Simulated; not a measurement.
# Cu4Bi4Ba4, PBE: a self-consistent calculation at fixed positions

Program: an electronic-structure code (development build), plane waves with its own PAW datasets. The cell is a slab in vacuum. It was generated, and needn't be a real material.

## Input

Lengths are in Å, energies in eV and positions fractional. Keys for the starting density, mixing and convergence are left out.

```yaml
crystal:
  lattice:
    - [4.64287, 0.0, 0.0]
    - [-2.382629, -4.068956, 0.0]
    - [0.0, 0.0, 26.337042]
  atoms:
    - { symbol: Cu, position: [0.600604, 0.309523, 0.310833] }
    - { symbol: Cu, position: [0.665402, 0.307515, 0.662669] }
    - { symbol: Cu, position: [0.335123, 0.65078, 0.133907] }
    - { symbol: Cu, position: [0.312476, 0.681075, 0.492053] }
    - { symbol: Bi, position: [0.69447, 0.357208, 0.132701] }
    - { symbol: Bi, position: [0.673405, 0.327341, 0.490562] }
    - { symbol: Bi, position: [0.29286, 0.683583, 0.313929] }
    - { symbol: Bi, position: [0.348011, 0.701795, 0.665301] }
    - { symbol: Ba, position: [0.999824, 0.985117, 0.052081] }
    - { symbol: Ba, position: [0.012334, 0.026289, 0.39128] }
    - { symbol: Ba, position: [0.960753, 0.009669, 0.226143] }
    - { symbol: Ba, position: [0.942517, 0.939226, 0.579068] }
kpoints:
  mp_grid: { grid: [5, 5, 1], shift: [0.0, 0.5, 0.0] }
magnetization:
  spin_polarized: false
scf:
  occupations: { method: fermi_dirac }
  lower_state_search: "off"
hamiltonian:
  pseudopotentials: { kind: paw }
  xc: pbe
basis:
  ecutwfc: 420
```

## Result

- Free energy: -99888.6990 eV per cell, -8324.0583 eV per atom (its zero depends on the PAW datasets)
- Energy extrapolated to zero smearing: -99888.5641 eV per cell
- Valence electrons: 176
- k-points at the start of the run: 13
- Spin: not polarised

Electrons near each atom are the smooth valence density's integral over a sphere (radii in Å: Cu 1.40, Bi 1.40, Ba 1.40). The spheres may overlap, only waves up to 11 Å⁻¹ are summed, and the values aren't ionic charges.

| Atom | Electrons |
|---|---|
| Cu 1 | 18.48 |
| Cu 2 | 18.40 |
| Cu 3 | 18.46 |
| Cu 4 | 18.43 |
| Bi 5 | 13.06 |
| Bi 6 | 13.02 |
| Bi 7 | 13.10 |
| Bi 8 | 12.94 |
| Ba 9 | 7.35 |
| Ba 10 | 7.42 |
| Ba 11 | 7.37 |
| Ba 12 | 7.39 |

Long-wave Fourier components of the smooth valence density, as the integral over the cell of the density times exp(-iG·r), in electrons:

| h k l | d, Å | Re | Im |
|---|---|---|---|
| 0 0 1 | 26.337 | -47.0 | -43.6 |
| 0 0 2 | 13.168 | -4.23 | -42.5 |
| 0 0 3 | 8.779 | 8.07 | -8.41 |
| 0 0 4 | 6.584 | -19.0 | 0.57 |
| 0 0 5 | 5.267 | -66.3 | -3.80 |
| 0 0 6 | 4.389 | 66.0 | 42.3 |
| 0 1 0 | 4.069 | -26.1 | 1.00 |
| 1 -1 0 | 4.059 | -36.8 | -2.64 |
| 0 1 1 | 4.021 | 8.29 | 8.56 |
| 0 1 -1 | 4.021 | 5.10 | -4.54 |
| 1 -1 1 | 4.011 | 20.6 | 5.40 |
| 1 -1 -1 | 4.011 | 17.4 | 6.31 |
| 1 0 0 | 4.006 | -32.5 | -2.20 |
| 1 0 1 | 3.961 | 5.24 | 3.59 |

This state isn't known to be the ground state.
